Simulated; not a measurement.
# Ga4Si6, r2SCAN with spin-orbit coupling: a self-consistent calculation at fixed positions

Program: an electronic-structure code (development build), plane waves with its own PAW datasets. The cell is a known structure type with other elements put in, at an estimated volume. It was generated, and needn't be a real material.

## Input

Lengths are in Å, energies in eV and positions fractional. Keys for the starting density, mixing and convergence are left out.

```yaml
crystal:
  lattice:
    - [2.780373, 4.815745, 0.0]
    - [-2.780373, 4.815745, 0.0]
    - [-2.780373, 1.605245, 4.997328]
  atoms:
    - { symbol: Ga, position: [0.3554, 0.2892, 0.0662] }
    - { symbol: Ga, position: [0.1446, 0.7108, 0.4338] }
    - { symbol: Ga, position: [0.6446, 0.7108, 0.9338] }
    - { symbol: Ga, position: [0.8554, 0.2892, 0.5662] }
    - { symbol: Si, position: [0.5549, 0.1951, 0.75] }
    - { symbol: Si, position: [0.25, 0.8049, 0.75] }
    - { symbol: Si, position: [0.9451, 0.5, 0.75] }
    - { symbol: Si, position: [0.4451, 0.8049, 0.25] }
    - { symbol: Si, position: [0.75, 0.1951, 0.25] }
    - { symbol: Si, position: [0.0549, 0.5, 0.25] }
kpoints:
  mp_grid: { grid: [4, 5, 4], shift: [0.0, 0.5, 0.0] }
magnetization:
  noncollinear: true
  spin_orbit: true
scf:
  occupations: { method: methfessel_paxton, width: 0.0599 }
hamiltonian:
  pseudopotentials: { kind: paw_fr }
  xc: r2scan
basis:
  ecutwfc: 500
```

## Result

- Free energy: -18969.3316 eV per cell, -1896.9332 eV per atom (its zero depends on the PAW datasets)
- Energy extrapolated to zero smearing: -18969.3313 eV per cell
- Valence electrons: 76
- k-points at the start of the run: 42
- Spin: spinor wavefunctions, with every site's spin moment under 0.01 μB

Electrons near each atom are the smooth valence density's integral over a sphere (radii in Å: Ga 1.40, Si 1.40). The spheres may overlap, only waves up to 11 Å⁻¹ are summed, and the values aren't ionic charges.

| Atom | Electrons |
|---|---|
| Ga 1 | 13.43 |
| Ga 2 | 13.43 |
| Ga 3 | 13.43 |
| Ga 4 | 13.43 |
| Si 5 | 3.92 |
| Si 6 | 3.93 |
| Si 7 | 3.92 |
| Si 8 | 3.92 |
| Si 9 | 3.93 |
| Si 10 | 3.92 |

Long-wave Fourier components of the smooth valence density, as its integral over the cell times exp(-iG·r), in electrons:

| h k l | d, Å | Re | Im |
|---|---|---|---|
| 0 1 0 | 4.052 | -11.5 | 0.00 |
| 1 0 -1 | 4.052 | -11.5 | 0.00 |
| 1 1 1 | 4.052 | -11.5 | 0.00 |
| 0 1 2 | 2.958 | -31.4 | 0.00 |
| 1 1 -1 | 2.958 | -31.4 | 0.00 |
| 1 0 1 | 2.958 | -31.4 | 0.00 |
| 1 2 1 | 2.780 | 32.6 | 0.00 |
| 1 -1 -1 | 2.780 | 32.6 | 0.00 |
| 2 1 0 | 2.780 | 32.6 | 0.00 |
| 0 0 2 | 2.499 | 18.7 | 0.00 |
| 1 2 0 | 2.430 | 2.31 | 0.00 |
| 1 2 2 | 2.430 | -2.31 | 0.00 |
| 1 -1 -2 | 2.430 | 2.31 | 0.00 |
| 2 1 1 | 2.430 | 2.30 | 0.00 |

This state isn't known to be the ground state.
